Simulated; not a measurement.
# F6ClB, r2SCAN: a self-consistent calculation at fixed positions

Program: an electronic-structure code (development build), plane waves with its own PAW datasets. The cell is disordered. It was generated, and needn't be a real material.

## Input

Lengths are in Å, energies in eV and positions fractional. Keys for the starting density, mixing and convergence are left out.

```yaml
crystal:
  lattice:
    - [4.553529, -0.148489, 0.468906]
    - [-0.707318, 5.17664, -0.777596]
    - [0.173948, 0.60177, 4.636014]
  atoms:
    - { symbol: F, position: [0.563621, 0.564916, 0.147123] }
    - { symbol: F, position: [0.308558, 0.252576, 0.44546] }
    - { symbol: F, position: [0.3479, 0.746417, 0.538829] }
    - { symbol: F, position: [0.86615, 0.672388, 0.734621] }
    - { symbol: F, position: [0.958589, 0.459951, 0.321105] }
    - { symbol: F, position: [0.199051, 0.437077, 0.873609] }
    - { symbol: Cl, position: [0.715261, 0.131628, 0.739957] }
    - { symbol: B, position: [0.983143, 0.92722, 0.184339] }
kpoints:
  mp_grid: { grid: [4, 4, 4], shift: [0.5, 0.5, 0.5] }
magnetization:
  spin_polarized: false
scf:
  occupations: { method: fermi_dirac }
  lower_state_search: "off"
hamiltonian:
  pseudopotentials: { kind: paw }
  xc: r2scan
basis:
  ecutwfc: 500
```

## Result

- Free energy: -6073.3558 eV per cell, -759.1695 eV per atom (its zero depends on the PAW datasets)
- Energy extrapolated to zero smearing: -6073.1319 eV per cell
- Valence electrons: 52
- k-points at the start of the run: 32
- Spin: not polarised

Electrons near each atom are the smooth valence density's integral over a sphere (radii in Å: F 0.96, Cl 1.28, B 1.15). The spheres may overlap, only waves up to 11 Å⁻¹ are summed, and the values aren't ionic charges.

| Atom | Electrons |
|---|---|
| F 1 | 6.37 |
| F 2 | 6.40 |
| F 3 | 6.39 |
| F 4 | 6.40 |
| F 5 | 6.39 |
| F 6 | 6.36 |
| Cl 7 | 5.69 |
| B 8 | 1.58 |

Long-wave Fourier components of the smooth valence density, as the integral over the cell of the density times exp(-iG·r), in electrons:

| h k l | d, Å | Re | Im |
|---|---|---|---|
| 0 1 0 | 5.196 | -16.0 | 1.02 |
| 0 0 1 | 4.636 | -6.80 | 2.90 |
| 1 0 0 | 4.466 | 1.10 | -3.18 |
| 1 -1 0 | 3.732 | 0.91 | 3.48 |
| 0 1 -1 | 3.460 | -0.81 | -4.26 |
| 0 1 1 | 3.458 | -6.69 | 4.60 |
| 1 0 1 | 3.452 | -0.63 | 8.15 |
| 1 1 0 | 3.123 | -7.51 | 1.18 |
| 1 -1 1 | 3.078 | 3.44 | -1.06 |
| 1 0 -1 | 3.023 | 2.08 | 3.20 |
| 1 -1 -1 | 2.761 | 7.17 | 5.72 |
| 1 1 1 | 2.708 | -7.09 | 0.05 |
| 0 2 0 | 2.598 | -1.32 | -4.01 |
| 1 1 -1 | 2.486 | 11.4 | 4.72 |

This state isn't known to be the ground state.
